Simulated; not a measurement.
# O2Na2Sb2, r2SCAN: a self-consistent calculation at fixed positions

Program: an electronic-structure code (development build), plane waves with its own PAW datasets. The cell is a known structure type with other elements put in, at an estimated volume. It was generated, and needn't be a real material.

## Input

Lengths are in Å, energies in eV and positions fractional. Keys for the starting density, mixing and convergence are left out.

```yaml
crystal:
  lattice:
    - [4.303101, 0.0, 0.0]
    - [0.0, 4.303101, 0.0]
    - [0.0, 0.0, 7.259061]
  atoms:
    - { symbol: O, position: [0.75, 0.25, 0.5] }
    - { symbol: O, position: [0.25, 0.75, 0.5] }
    - { symbol: Na, position: [0.25, 0.25, 0.153] }
    - { symbol: Na, position: [0.75, 0.75, 0.847] }
    - { symbol: Sb, position: [0.25, 0.25, 0.721] }
    - { symbol: Sb, position: [0.75, 0.75, 0.279] }
kpoints:
  mp_grid: { grid: [4, 4, 3], shift: [0.5, 0.5, 0.0] }
magnetization:
  spin_polarized: false
scf:
  occupations: { method: fermi_dirac }
  lower_state_search: "off"
hamiltonian:
  pseudopotentials: { kind: paw }
  xc: r2scan
basis:
  ecutwfc: 500
```

## Result

- Free energy: -17107.4565 eV per cell, -2851.2428 eV per atom (its zero depends on the PAW datasets)
- Energy extrapolated to zero smearing: -17107.4286 eV per cell
- Valence electrons: 60
- k-points at the start of the run: 6
- Spin: not polarised

Electrons near each atom are the smooth valence density's integral over a sphere (radii in Å: O 0.95, Na 1.40, Sb 1.40). The spheres may overlap, only waves up to 11 Å⁻¹ are summed, and the values aren't ionic charges.

| Atom | Electrons |
|---|---|
| O 1 | 5.36 |
| O 2 | 5.36 |
| Na 3 | 8.27 |
| Na 4 | 8.27 |
| Sb 5 | 12.74 |
| Sb 6 | 12.74 |

Long-wave Fourier components of the smooth valence density, as its integral over the cell times exp(-iG·r), in electrons:

| h k l | d, Å | Re | Im |
|---|---|---|---|
| 0 0 1 | 7.259 | -6.89 | 0.00 |
| 0 1 1 | 3.702 | 8.38 | 0.00 |
| 0 1 -1 | 3.702 | -8.38 | 0.00 |
| 1 0 1 | 3.702 | 8.38 | 0.00 |
| 1 0 -1 | 3.702 | -8.38 | 0.00 |
| 0 0 2 | 3.630 | -13.9 | 0.00 |
| 1 1 0 | 3.043 | -22.0 | 0.00 |
| 1 -1 0 | 3.043 | 22.0 | 0.00 |
| 1 1 1 | 2.806 | -12.9 | 0.00 |
| 1 1 -1 | 2.806 | -12.9 | 0.00 |
| 1 -1 1 | 2.806 | 12.9 | 0.00 |
| 1 -1 -1 | 2.806 | 12.9 | 0.00 |
| 0 1 2 | 2.774 | -17.7 | 0.00 |
| 0 1 -2 | 2.774 | 17.7 | 0.00 |

This state isn't known to be the ground state.
